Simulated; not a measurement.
# Ti4Se4, PBEsol: a self-consistent calculation at fixed positions

Program: an electronic-structure code (development build), plane waves with its own PAW datasets. The cell matches entry 1537862 of the Crystallography Open Database, at 0.979 times its volume per atom.

## Input

Lengths are in Å, energies in eV and positions fractional. Keys for the starting density, mixing and convergence are left out.

```yaml
crystal:
  lattice:
    - [3.54021203, 0.0, 0.0]
    - [-1.77010602, 3.06591694, 0.0]
    - [0.0, 0.0, 12.37585058]
  atoms:
    - { symbol: Ti, position: [0.0, 0.0, 0.0], spin: 1, spin_axis: [-0.18106, 0.22063, 0.95841] }
    - { symbol: Ti, position: [0.0, 0.0, 0.5], spin: 1, spin_axis: [-0.47167, -0.68652, 0.55337] }
    - { symbol: Ti, position: [0.0, 0.0, 0.25], spin: 1, spin_axis: [0.80487, -0.58844, 0.07697] }
    - { symbol: Ti, position: [0.0, 0.0, 0.75], spin: 1, spin_axis: [0.1074, 0.87752, 0.46736] }
    - { symbol: Se, position: [0.3333, 0.6667, 0.125] }
    - { symbol: Se, position: [0.3333, 0.6667, 0.625] }
    - { symbol: Se, position: [0.6666, 0.3333, 0.375] }
    - { symbol: Se, position: [0.6666, 0.3333, 0.875] }
kpoints:
  mp_grid: { grid: [6, 6, 2], shift: [0.0, 0.0, 0.0] }
magnetization:
  noncollinear: true
  spin_orbit: false
scf:
  occupations: { method: fermi_dirac }
hamiltonian:
  pseudopotentials: { kind: paw }
  xc: pbesol
basis:
  ecutwfc: 420
```

## Result

- Free energy: -31601.6726 eV per cell, -3950.2091 eV per atom (its zero depends on the PAW datasets)
- Energy extrapolated to zero smearing: -31601.5478 eV per cell
- Valence electrons: 112
- k-points at the start of the run: 72
- Spin: spinor wavefunctions, with every site's spin moment under 0.01 μB

Electrons near each atom are the smooth valence density's integral over a sphere (radii in Å: Ti 1.40, Se 1.40). The spheres may overlap, only waves up to 11 Å⁻¹ are summed, and the values aren't ionic charges.

| Atom | Electrons |
|---|---|
| Ti 1 | 11.14 |
| Ti 2 | 11.14 |
| Ti 3 | 11.14 |
| Ti 4 | 11.14 |
| Se 5 | 15.40 |
| Se 6 | 15.40 |
| Se 7 | 15.40 |
| Se 8 | 15.40 |

Long-wave Fourier components of the smooth valence density, as its integral over the cell times exp(-iG·r), in electrons:

| h k l | d, Å | Re | Im |
|---|---|---|---|
| 0 0 4 | 3.094 | -14.6 | 0.00 |
| 0 1 0 | 3.066 | 7.74 | 0.00 |
| 1 -1 0 | 3.066 | 7.73 | -0.01 |
| 1 0 0 | 3.066 | 7.73 | -0.01 |
| 0 1 2 | 2.747 | 35.4 | 0.00 |
| 0 1 -2 | 2.747 | -35.4 | 0.00 |
| 1 -1 2 | 2.747 | 35.4 | 0.01 |
| 1 -1 -2 | 2.747 | -35.4 | -0.01 |
| 1 0 2 | 2.747 | -35.4 | -0.01 |
| 1 0 -2 | 2.747 | 35.4 | 0.01 |
| 0 1 4 | 2.178 | 38.2 | 0.00 |
| 0 1 -4 | 2.178 | 38.2 | 0.00 |
| 1 -1 4 | 2.178 | 38.2 | 0.01 |
| 1 -1 -4 | 2.178 | 38.2 | 0.01 |

This state isn't known to be the ground state.
